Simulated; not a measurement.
# Ni2Ga2Cl8, a composed functional: a self-consistent calculation at fixed positions

Program: an electronic-structure code (development build), plane waves with its own PAW datasets. The cell is a known structure type with other elements put in, at an estimated volume. It was generated, and needn't be a real material.

## Input

Lengths are in Å, energies in eV and positions fractional. Keys for the starting density, mixing and convergence are left out.

```yaml
crystal:
  lattice:
    - [5.35678, 0.0, 0.0]
    - [0.0, 5.35678, 0.0]
    - [0.0, 0.0, 10.096806]
  atoms:
    - { symbol: Ni, position: [0.0, 0.0, 0.5] }
    - { symbol: Ni, position: [0.0, 0.0, 0.0] }
    - { symbol: Ga, position: [0.0, 0.5, 0.25] }
    - { symbol: Ga, position: [0.5, 0.0, 0.75] }
    - { symbol: Cl, position: [0.2329, 0.26724, 0.37595] }
    - { symbol: Cl, position: [0.26724, 0.7671, 0.62405] }
    - { symbol: Cl, position: [0.7671, 0.73276, 0.37595] }
    - { symbol: Cl, position: [0.73276, 0.2329, 0.62405] }
    - { symbol: Cl, position: [0.2329, 0.73276, 0.12405] }
    - { symbol: Cl, position: [0.26724, 0.2329, 0.87595] }
    - { symbol: Cl, position: [0.7671, 0.26724, 0.12405] }
    - { symbol: Cl, position: [0.73276, 0.7671, 0.87595] }
kpoints:
  mp_grid: { grid: [4, 4, 2], shift: [0.5, 0.5, 0.0] }
magnetization:
  spin_polarized: false
scf:
  occupations: { method: fermi_dirac, width: 0.024 }
  lower_state_search: "off"
hamiltonian:
  pseudopotentials: { kind: paw }
  xc: { exchange: r2scan, correlation: pbe }
basis:
  ecutwfc: 500
```

## Result

- Free energy: -27948.4048 eV per cell, -2329.0337 eV per atom (its zero depends on the PAW datasets)
- Energy extrapolated to zero smearing: -27948.3670 eV per cell
- Valence electrons: 118
- k-points at the start of the run: 6
- Spin: not polarised

Electrons near each atom are the smooth valence density's integral over a sphere (radii in Å: Ni 1.38, Ga 1.40, Cl 1.28). The spheres may overlap, only waves up to 11 Å⁻¹ are summed, and the values aren't ionic charges.

| Atom | Electrons |
|---|---|
| Ni 1 | 17.60 |
| Ni 2 | 17.60 |
| Ga 3 | 12.53 |
| Ga 4 | 12.53 |
| Cl 5 | 6.33 |
| Cl 6 | 6.33 |
| Cl 7 | 6.33 |
| Cl 8 | 6.33 |
| Cl 9 | 6.33 |
| Cl 10 | 6.33 |
| Cl 11 | 6.33 |
| Cl 12 | 6.33 |

Long-wave Fourier components of the smooth valence density, as its integral over the cell times exp(-iG·r), in electrons:

| h k l | d, Å | Re | Im |
|---|---|---|---|
| 0 1 0 | 5.357 | 32.5 | 0.00 |
| 1 0 0 | 5.357 | 32.5 | 0.00 |
| 0 0 2 | 5.048 | 10.6 | 0.00 |
| 0 1 1 | 4.732 | 0.00 | 24.7 |
| 0 1 -1 | 4.732 | 0.00 | -24.7 |
| 1 0 1 | 4.732 | 0.00 | -24.7 |
| 1 0 -1 | 4.732 | 0.00 | 24.7 |
| 1 1 0 | 3.788 | 9.55 | 0.00 |
| 1 -1 0 | 3.788 | 9.55 | 0.00 |
| 0 1 2 | 3.674 | 29.4 | 0.00 |
| 0 1 -2 | 3.674 | 29.4 | 0.00 |
| 1 0 2 | 3.674 | 29.4 | 0.00 |
| 1 0 -2 | 3.674 | 29.4 | 0.00 |
| 1 1 2 | 3.030 | 45.4 | -28.1 |

This state isn't known to be the ground state.
